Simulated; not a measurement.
# NdH2, PBE: a self-consistent calculation at fixed positions

Program: an electronic-structure code (development build), plane waves with its own PAW datasets. The cell is a known structure type with other elements put in, then strained and with its atoms displaced. It was generated, and needn't be a real material.

## Input

Lengths are in Å, energies in eV and positions fractional. Keys for the starting density, mixing and convergence are left out.

```yaml
crystal:
  lattice:
    - [-0.104523, 2.579444, 2.65108]
    - [2.639168, -0.049991, 2.596547]
    - [2.644674, 2.530417, -0.055497]
  atoms:
    - { symbol: Nd, position: [0.046221, 0.938598, 0.020789] }
    - { symbol: H, position: [0.183582, 0.197459, 0.338366] }
    - { symbol: H, position: [0.763578, 0.759088, 0.688636] }
kpoints:
  mp_grid: { grid: [6, 6, 6], shift: [0.0, 0.0, 0.5] }
magnetization:
  spin_polarized: false
scf:
  occupations: { method: fermi_dirac }
  lower_state_search: "off"
hamiltonian:
  pseudopotentials: { kind: paw }
  xc: pbe
basis:
  ecutwfc: 420
```

## Result

- Free energy: -7362.4699 eV per cell, -2454.1566 eV per atom (its zero depends on the PAW datasets)
- Energy extrapolated to zero smearing: -7362.2007 eV per cell
- Valence electrons: 16
- k-points at the start of the run: 108
- Spin: not polarised

Electrons near each atom are the smooth valence density's integral over a sphere (radii in Å: Nd 1.40, H 0.66). The spheres may overlap, only waves up to 11 Å⁻¹ are summed, and the values aren't ionic charges.

| Atom | Electrons |
|---|---|
| Nd 1 | 11.61 |
| H 2 | 0.71 |
| H 3 | 0.70 |

Long-wave Fourier components of the smooth valence density, as its integral over the cell times exp(-iG·r), in electrons:

| h k l | d, Å | Re | Im |
|---|---|---|---|
| 1 0 0 | 3.127 | 6.97 | -1.89 |
| 0 0 1 | 3.051 | 5.86 | -0.80 |
| 0 1 0 | 3.046 | 6.45 | 2.53 |
| 1 1 1 | 2.969 | 6.45 | -0.21 |
| 0 1 1 | 2.691 | 4.12 | 1.38 |
| 1 1 0 | 2.650 | 4.32 | 0.14 |
| 1 0 1 | 2.579 | 3.53 | -2.30 |
| 1 0 -1 | 1.928 | 3.55 | -0.28 |
| 1 -1 0 | 1.898 | 3.06 | -1.71 |
| 1 2 1 | 1.850 | 3.20 | 1.18 |
| 0 1 -1 | 1.849 | 2.89 | 1.42 |
| 2 1 1 | 1.847 | 3.18 | -0.50 |
| 1 1 2 | 1.828 | 3.17 | -0.31 |
| 1 -1 -1 | 1.650 | 1.08 | -0.89 |

This state isn't known to be the ground state.
